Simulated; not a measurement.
# Sn2Zr2Au2, PBE: a self-consistent calculation at fixed positions

Program: an electronic-structure code (development build), plane waves with its own PAW datasets. The cell is a known structure type with other elements put in, then strained and with its atoms displaced. It was generated, and needn't be a real material.

## Input

Lengths are in Å, energies in eV and positions fractional. Keys for the starting density, mixing and convergence are left out.

```yaml
crystal:
  lattice:
    - [2.241592, 3.882834, 4.0e-06]
    - [-2.242006, 3.883073, 0.00012]
    - [-0.000184, 0.000114, 7.130834]
  atoms:
    - { symbol: Sn, position: [0.725356, 0.629417, 0.458559] }
    - { symbol: Sn, position: [0.305107, 0.40917, 0.937889] }
    - { symbol: Zr, position: [0.987717, 0.966375, 0.28333] }
    - { symbol: Zr, position: [0.054145, 0.994463, 0.732888] }
    - { symbol: Au, position: [0.644273, 0.656904, 0.104249] }
    - { symbol: Au, position: [0.277076, 0.394982, 0.53435] }
kpoints:
  mp_grid: { grid: [5, 5, 3], shift: [0.0, 0.0, 0.5] }
magnetization:
  spin_polarized: false
scf:
  occupations: { method: cold, width: 0.2554 }
  lower_state_search: "off"
hamiltonian:
  pseudopotentials: { kind: paw }
  xc: pbe
basis:
  ecutwfc: 420
```

## Result

- Free energy: -46713.7014 eV per cell, -7785.6169 eV per atom (its zero depends on the PAW datasets)
- Energy extrapolated to zero smearing: -46713.6976 eV per cell
- Valence electrons: 90
- k-points at the start of the run: 38
- Spin: not polarised

Electrons near each atom are the smooth valence density's integral over a sphere (radii in Å: Sn 1.40, Zr 1.40, Au 1.40). The spheres may overlap, only waves up to 11 Å⁻¹ are summed, and the values aren't ionic charges.

| Atom | Electrons |
|---|---|
| Sn 1 | 12.99 |
| Sn 2 | 12.48 |
| Zr 3 | 10.13 |
| Zr 4 | 10.06 |
| Au 5 | 18.09 |
| Au 6 | 18.36 |

Long-wave Fourier components of the smooth valence density, as its integral over the cell times exp(-iG·r), in electrons:

| h k l | d, Å | Re | Im |
|---|---|---|---|
| 0 0 1 | 7.131 | -6.95 | -5.15 |
| 0 1 0 | 3.883 | -18.9 | 6.87 |
| 1 1 0 | 3.883 | -4.75 | 0.76 |
| 1 0 0 | 3.883 | -1.09 | -4.32 |
| 0 0 2 | 3.565 | 17.1 | -5.88 |
| 0 1 1 | 3.410 | 14.1 | 6.23 |
| 1 1 1 | 3.410 | -7.09 | -4.12 |
| 0 1 -1 | 3.410 | -11.8 | 4.01 |
| 1 1 -1 | 3.410 | 15.3 | -7.96 |
| 1 0 -1 | 3.410 | -25.2 | 0.85 |
| 1 0 1 | 3.410 | 9.42 | 7.52 |
| 0 1 2 | 2.626 | -21.2 | 0.14 |
| 1 1 2 | 2.626 | -27.6 | 8.60 |
| 1 0 -2 | 2.626 | -19.1 | -10.0 |

This state isn't known to be the ground state.
